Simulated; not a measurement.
# Lu2I2O2, LDA: a self-consistent calculation at fixed positions

Program: an electronic-structure code (development build), plane waves with its own PAW datasets. The cell matches entry 2216822 of the Crystallography Open Database, at 1.009 times its volume per atom.

## Input

Lengths are in Å, energies in eV and positions fractional. Keys for the starting density, mixing and convergence are left out.

```yaml
crystal:
  lattice:
    - [3.869591, 0.0, 0.0]
    - [0.0, 3.869591, 0.0]
    - [0.0, 0.0, 9.215413]
  atoms:
    - { symbol: Lu, position: [0.75, 0.75, 0.38386] }
    - { symbol: Lu, position: [0.25, 0.25, 0.61614] }
    - { symbol: I, position: [0.25, 0.25, 0.17918] }
    - { symbol: I, position: [0.75, 0.75, 0.82082] }
    - { symbol: O, position: [0.75, 0.25, 0.5] }
    - { symbol: O, position: [0.25, 0.75, 0.5] }
kpoints:
  mp_grid: { grid: [5, 5, 2], shift: [0.0, 0.0, 0.0] }
magnetization:
  spin_polarized: false
scf:
  occupations: { method: fermi_dirac }
  lower_state_search: "off"
hamiltonian:
  pseudopotentials: { kind: paw }
  xc: lda
basis:
  ecutwfc: 420
```

## Result

- Free energy: -44819.4063 eV per cell, -7469.9011 eV per atom (its zero depends on the PAW datasets)
- Energy extrapolated to zero smearing: -44819.4063 eV per cell
- Valence electrons: 96
- k-points at the start of the run: 12
- Spin: not polarised

Electrons near each atom are the smooth valence density's integral over a sphere (radii in Å: Lu 1.40, I 1.40, O 0.95). The spheres may overlap, only waves up to 11 Å⁻¹ are summed, and the values aren't ionic charges.

| Atom | Electrons |
|---|---|
| Lu 1 | 23.03 |
| Lu 2 | 23.03 |
| I 3 | 15.12 |
| I 4 | 15.12 |
| O 5 | 5.74 |
| O 6 | 5.74 |

Long-wave Fourier components of the smooth valence density, as its integral over the cell times exp(-iG·r), in electrons:

| h k l | d, Å | Re | Im |
|---|---|---|---|
| 0 0 1 | 9.215 | -33.3 | 0.00 |
| 0 0 2 | 4.608 | -1.32 | 0.00 |
| 0 1 1 | 3.568 | 4.02 | 0.00 |
| 0 1 -1 | 3.568 | -4.02 | 0.00 |
| 1 0 1 | 3.568 | 4.02 | 0.00 |
| 1 0 -1 | 3.568 | -4.02 | 0.00 |
| 0 0 3 | 3.072 | -9.00 | 0.00 |
| 0 1 2 | 2.963 | -49.5 | 0.00 |
| 0 1 -2 | 2.963 | 49.5 | 0.00 |
| 1 0 2 | 2.963 | -49.5 | 0.00 |
| 1 0 -2 | 2.963 | 49.5 | 0.00 |
| 1 1 0 | 2.736 | -42.5 | 0.00 |
| 1 -1 0 | 2.736 | 42.5 | 0.00 |
| 1 1 1 | 2.623 | 7.67 | 0.00 |

This state isn't known to be the ground state.
